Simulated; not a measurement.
# Sn2H8Na2, r2SCAN: a self-consistent calculation at fixed positions

Program: an electronic-structure code (development build), plane waves with its own PAW datasets. The cell is a known structure type with other elements put in, then strained and with its atoms displaced. It was generated, and needn't be a real material.

## Input

Lengths are in Å, energies in eV and positions fractional. Keys for the starting density, mixing and convergence are left out.

```yaml
crystal:
  lattice:
    - [-0.0443, 5.576113, 0.018227]
    - [5.579252, -0.0443, -0.017725]
    - [2.787503, 2.745313, -6.041117]
  atoms:
    - { symbol: Sn, position: [0.518145, 0.499127, 0.995021] }
    - { symbol: Sn, position: [0.273964, 0.733494, 0.482697] }
    - { symbol: H, position: [0.318995, 0.939023, 0.659677] }
    - { symbol: H, position: [0.687293, 0.292659, 0.147413] }
    - { symbol: H, position: [0.046614, 0.461299, 0.623483] }
    - { symbol: H, position: [0.179191, 0.537415, 0.164968] }
    - { symbol: H, position: [0.413954, 0.333159, 0.853347] }
    - { symbol: H, position: [0.122532, 0.951771, 0.353667] }
    - { symbol: H, position: [0.670589, 0.798273, 0.868419] }
    - { symbol: H, position: [0.589222, 0.736177, 0.33138] }
    - { symbol: Na, position: [0.058084, 0.036059, 0.963548] }
    - { symbol: Na, position: [0.779436, 0.268898, 0.490856] }
kpoints:
  mp_grid: { grid: [4, 4, 3], shift: [0.0, 0.0, 0.5] }
magnetization:
  spin_polarized: false
scf:
  occupations: { method: gaussian, width: 0.0332 }
  lower_state_search: "off"
hamiltonian:
  pseudopotentials: { kind: paw }
  xc: r2scan
basis:
  ecutwfc: 500
```

## Result

- Free energy: -15177.7478 eV per cell, -1264.8123 eV per atom (its zero depends on the PAW datasets)
- Energy extrapolated to zero smearing: -15177.7469 eV per cell
- Valence electrons: 54
- k-points at the start of the run: 26
- Spin: not polarised

Electrons near each atom are the smooth valence density's integral over a sphere (radii in Å: Sn 1.40, H 0.66, Na 1.40). The spheres may overlap, only waves up to 11 Å⁻¹ are summed, and the values aren't ionic charges.

| Atom | Electrons |
|---|---|
| Sn 1 | 12.50 |
| Sn 2 | 12.56 |
| H 3 | 0.58 |
| H 4 | 0.63 |
| H 5 | 0.70 |
| H 6 | 0.62 |
| H 7 | 0.63 |
| H 8 | 0.69 |
| H 9 | 0.72 |
| H 10 | 0.67 |
| Na 11 | 8.19 |
| Na 12 | 8.17 |

Long-wave Fourier components of the smooth valence density, as its integral over the cell times exp(-iG·r), in electrons:

| h k l | d, Å | Re | Im |
|---|---|---|---|
| 0 0 1 | 6.041 | -0.10 | 0.29 |
| 0 1 1 | 5.077 | -1.19 | -4.16 |
| 1 0 0 | 5.075 | -4.90 | -5.90 |
| 0 1 0 | 5.053 | -6.16 | 2.24 |
| 1 0 1 | 5.050 | -4.47 | 3.78 |
| 1 -1 0 | 3.975 | -0.16 | 0.81 |
| 1 1 1 | 3.913 | -0.07 | -2.22 |
| 1 -1 -1 | 3.335 | 30.6 | -7.67 |
| 1 -1 1 | 3.307 | 31.9 | -1.00 |
| 1 1 0 | 3.284 | 29.0 | -7.49 |
| 1 1 2 | 3.284 | 31.2 | -1.16 |
| 0 1 2 | 3.275 | -6.23 | 3.54 |
| 1 0 -1 | 3.275 | -3.96 | 0.75 |
| 0 1 -1 | 3.256 | -2.54 | -5.83 |

This state isn't known to be the ground state.
